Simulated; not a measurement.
# IrCaO3, LDA: a self-consistent calculation at fixed positions

Program: an electronic-structure code (development build), plane waves with its own PAW datasets. The cell is a known structure type with other elements put in, at an estimated volume. It was generated, and needn't be a real material.

## Input

Lengths are in Å, energies in eV and positions fractional. Keys for the starting density, mixing and convergence are left out.

```yaml
crystal:
  lattice:
    - [3.85595223, 0.0, 0.0]
    - [0.0, 3.85595223, 0.0]
    - [0.0, 0.0, 3.85595223]
  atoms:
    - { symbol: Ir, position: [0.0, 0.0, 0.0] }
    - { symbol: Ca, position: [0.5, 0.5, 0.5] }
    - { symbol: O, position: [0.5, 0.0, 0.0] }
    - { symbol: O, position: [0.0, 0.5, 0.0] }
    - { symbol: O, position: [0.0, 0.0, 0.5] }
kpoints:
  mp_grid: { grid: [5, 5, 5], shift: [0.0, 0.0, 0.0] }
magnetization:
  spin_polarized: false
scf:
  occupations: { method: gaussian, width: 0.0467 }
  lower_state_search: "off"
hamiltonian:
  pseudopotentials: { kind: paw }
  xc: lda
basis:
  ecutwfc: 420
```

## Result

- Free energy: -15101.6905 eV per cell, -3020.3381 eV per atom (its zero depends on the PAW datasets)
- Energy extrapolated to zero smearing: -15101.6878 eV per cell
- Valence electrons: 45
- k-points at the start of the run: 10
- Spin: not polarised

Electrons near each atom are the smooth valence density's integral over a sphere (radii in Å: Ir 1.40, Ca 1.40, O 0.95). The spheres may overlap, only waves up to 11 Å⁻¹ are summed, and the values aren't ionic charges.

| Atom | Electrons |
|---|---|
| Ir 1 | 17.03 |
| Ca 2 | 8.37 |
| O 3 | 5.79 |
| O 4 | 5.79 |
| O 5 | 5.79 |

Long-wave Fourier components of the smooth valence density, as its integral over the cell times exp(-iG·r), in electrons:

| h k l | d, Å | Re | Im |
|---|---|---|---|
| 0 0 1 | 3.856 | 10.2 | 0.00 |
| 0 1 0 | 3.856 | 10.2 | 0.00 |
| 1 0 0 | 3.856 | 10.2 | 0.00 |
| 0 1 1 | 2.727 | 9.77 | 0.00 |
| 0 1 -1 | 2.727 | 9.77 | 0.00 |
| 1 0 1 | 2.727 | 9.77 | 0.00 |
| 1 0 -1 | 2.727 | 9.77 | 0.00 |
| 1 1 0 | 2.727 | 9.77 | 0.00 |
| 1 -1 0 | 2.727 | 9.77 | 0.00 |
| 1 1 1 | 2.226 | -7.61 | 0.00 |
| 1 1 -1 | 2.226 | -7.61 | 0.00 |
| 1 -1 1 | 2.226 | -7.61 | 0.00 |
| 1 -1 -1 | 2.226 | -7.61 | 0.00 |
| 0 0 2 | 1.928 | 17.2 | 0.00 |

This state isn't known to be the ground state.
